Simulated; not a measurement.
# Eu3Ga8, PBE: a self-consistent calculation at fixed positions

Program: an electronic-structure code (development build), plane waves with its own PAW datasets. The cell is strained, with displaced atoms. It was generated, and needn't be a real material.

## Input

Lengths are in Å, energies in eV and positions fractional. Keys for the starting density, mixing and convergence are left out.

```yaml
crystal:
  lattice:
    - [-0.047584, 4.381391, 0.025033]
    - [4.423846, -0.047649, 0.033084]
    - [2.090709, 2.093057, -13.417623]
  atoms:
    - { symbol: Eu, position: [0.991267, 0.994458, 0.996896] }
    - { symbol: Ga, position: [0.085728, 0.621939, 0.805503] }
    - { symbol: Ga, position: [0.905222, 0.427321, 0.197327] }
    - { symbol: Eu, position: [0.354991, 0.862629, 0.287461] }
    - { symbol: Eu, position: [0.649299, 0.136744, 0.705564] }
    - { symbol: Ga, position: [0.448964, 0.456614, 0.09493] }
    - { symbol: Ga, position: [0.525348, 0.536885, 0.909325] }
    - { symbol: Ga, position: [0.185493, 0.686762, 0.621306] }
    - { symbol: Ga, position: [0.795793, 0.281169, 0.383243] }
    - { symbol: Ga, position: [0.234039, 0.250279, 0.503362] }
    - { symbol: Ga, position: [0.743699, 0.755523, 0.507069] }
kpoints:
  mp_grid: { grid: [4, 4, 2], shift: [0.0, 0.0, 0.5] }
magnetization:
  spin_polarized: false
scf:
  occupations: { method: fermi_dirac }
  lower_state_search: "off"
hamiltonian:
  pseudopotentials: { kind: paw }
  xc: pbe
basis:
  ecutwfc: 420
```

## Result

- Free energy: -56548.9324 eV per cell, -5140.8120 eV per atom (its zero depends on the PAW datasets)
- Energy extrapolated to zero smearing: -56547.5707 eV per cell
- Valence electrons: 155
- k-points at the start of the run: 16
- Spin: not polarised

Electrons near each atom are the smooth valence density's integral over a sphere (radii in Å: Eu 1.40, Ga 1.40). The spheres may overlap, only waves up to 11 Å⁻¹ are summed, and the values aren't ionic charges.

| Atom | Electrons |
|---|---|
| Eu 1 | 14.64 |
| Ga 2 | 12.05 |
| Ga 3 | 12.05 |
| Eu 4 | 14.67 |
| Eu 5 | 14.66 |
| Ga 6 | 12.04 |
| Ga 7 | 12.03 |
| Ga 8 | 12.09 |
| Ga 9 | 12.03 |
| Ga 10 | 11.92 |
| Ga 11 | 11.94 |

Long-wave Fourier components of the smooth valence density, as its integral over the cell times exp(-iG·r), in electrons:

| h k l | d, Å | Re | Im |
|---|---|---|---|
| 0 0 1 | 13.445 | -6.27 | 0.88 |
| 0 0 2 | 6.723 | 5.42 | -2.09 |
| 0 0 3 | 4.482 | -0.15 | 4.11 |
| 0 1 0 | 4.375 | -15.2 | 2.13 |
| 0 1 1 | 4.354 | -20.8 | 2.96 |
| 1 0 0 | 4.331 | 2.67 | 0.19 |
| 1 0 1 | 4.316 | 1.22 | 0.10 |
| 0 1 -1 | 3.990 | -0.13 | 1.39 |
| 1 0 -1 | 3.954 | -3.95 | -3.26 |
| 0 1 2 | 3.943 | 2.67 | 0.27 |
| 1 0 2 | 3.918 | -3.62 | 0.45 |
| 0 1 -2 | 3.441 | 3.81 | -5.15 |
| 1 0 -2 | 3.416 | 9.70 | 0.42 |
| 0 1 3 | 3.391 | 7.25 | -3.54 |

This state isn't known to be the ground state.
